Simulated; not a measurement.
# CoNbSnAu2TmIn, a composed functional: a self-consistent calculation at fixed positions

Program: an electronic-structure code (development build), plane waves with its own PAW datasets. The cell is a stack of two films. It was generated, and needn't be a real material.

## Input

Lengths are in Å, energies in eV and positions fractional. Keys for the starting density, mixing and convergence are left out.

```yaml
crystal:
  lattice:
    - [4.538757, 0.011209, -0.019798]
    - [-2.259671, 3.944754, -0.032182]
    - [-0.034013, -0.083479, 8.157573]
  atoms:
    - { symbol: Co, position: [0.349516, 0.825828, 0.279218] }
    - { symbol: Nb, position: [0.045703, 0.160656, 0.094409] }
    - { symbol: Sn, position: [0.726759, 0.498187, 0.169191] }
    - { symbol: Au, position: [0.742316, 0.965215, 0.735292] }
    - { symbol: Au, position: [0.035928, 0.598354, 0.462138] }
    - { symbol: Tm, position: [0.030789, 0.591764, 0.86989] }
    - { symbol: In, position: [0.344828, 0.276179, 0.635267] }
kpoints:
  mp_grid: { grid: [5, 5, 3], shift: [0.0, 0.5, 0.0] }
magnetization:
  spin_polarized: false
scf:
  occupations: { method: methfessel_paxton, width: 0.0167 }
  lower_state_search: "off"
hamiltonian:
  pseudopotentials: { kind: paw }
  xc: { exchange: rpw86, correlation: lda }
basis:
  ecutwfc: 420
```

## Result

- Free energy: -61350.3347 eV per cell, -8764.3335 eV per atom (its zero depends on the PAW datasets)
- Energy extrapolated to zero smearing: -61350.3346 eV per cell
- Valence electrons: 118
- k-points at the start of the run: 38
- Spin: not polarised

Electrons near each atom are the smooth valence density's integral over a sphere (radii in Å: Co 1.39, Nb 1.40, Sn 1.40, Au 1.40, Tm 1.40, In 1.40). The spheres may overlap, only waves up to 11 Å⁻¹ are summed, and the values aren't ionic charges.

| Atom | Electrons |
|---|---|
| Co 1 | 17.36 |
| Nb 2 | 11.45 |
| Sn 3 | 12.72 |
| Au 4 | 18.09 |
| Au 5 | 18.32 |
| Tm 6 | 21.21 |
| In 7 | 11.63 |

Long-wave Fourier components of the smooth valence density, as its integral over the cell times exp(-iG·r), in electrons:

| h k l | d, Å | Re | Im |
|---|---|---|---|
| 0 0 1 | 8.156 | 1.09 | 4.32 |
| 0 0 2 | 4.078 | -19.1 | 1.05 |
| 0 1 0 | 3.950 | -13.2 | 17.2 |
| 1 0 0 | 3.943 | 24.4 | -4.12 |
| 1 -1 0 | 3.927 | -25.2 | -4.01 |
| 0 1 -1 | 3.584 | -8.32 | -7.27 |
| 1 0 -1 | 3.575 | 19.8 | -0.93 |
| 1 -1 1 | 3.543 | -6.35 | 9.43 |
| 1 -1 -1 | 3.534 | 13.7 | -6.97 |
| 0 1 1 | 3.526 | 4.75 | -0.09 |
| 1 0 1 | 3.526 | -0.93 | 18.5 |
| 0 1 -2 | 2.867 | 9.20 | 3.86 |
| 1 0 -2 | 2.860 | 10.9 | -24.5 |
| 1 -1 2 | 2.833 | 4.92 | -45.2 |

This state isn't known to be the ground state.
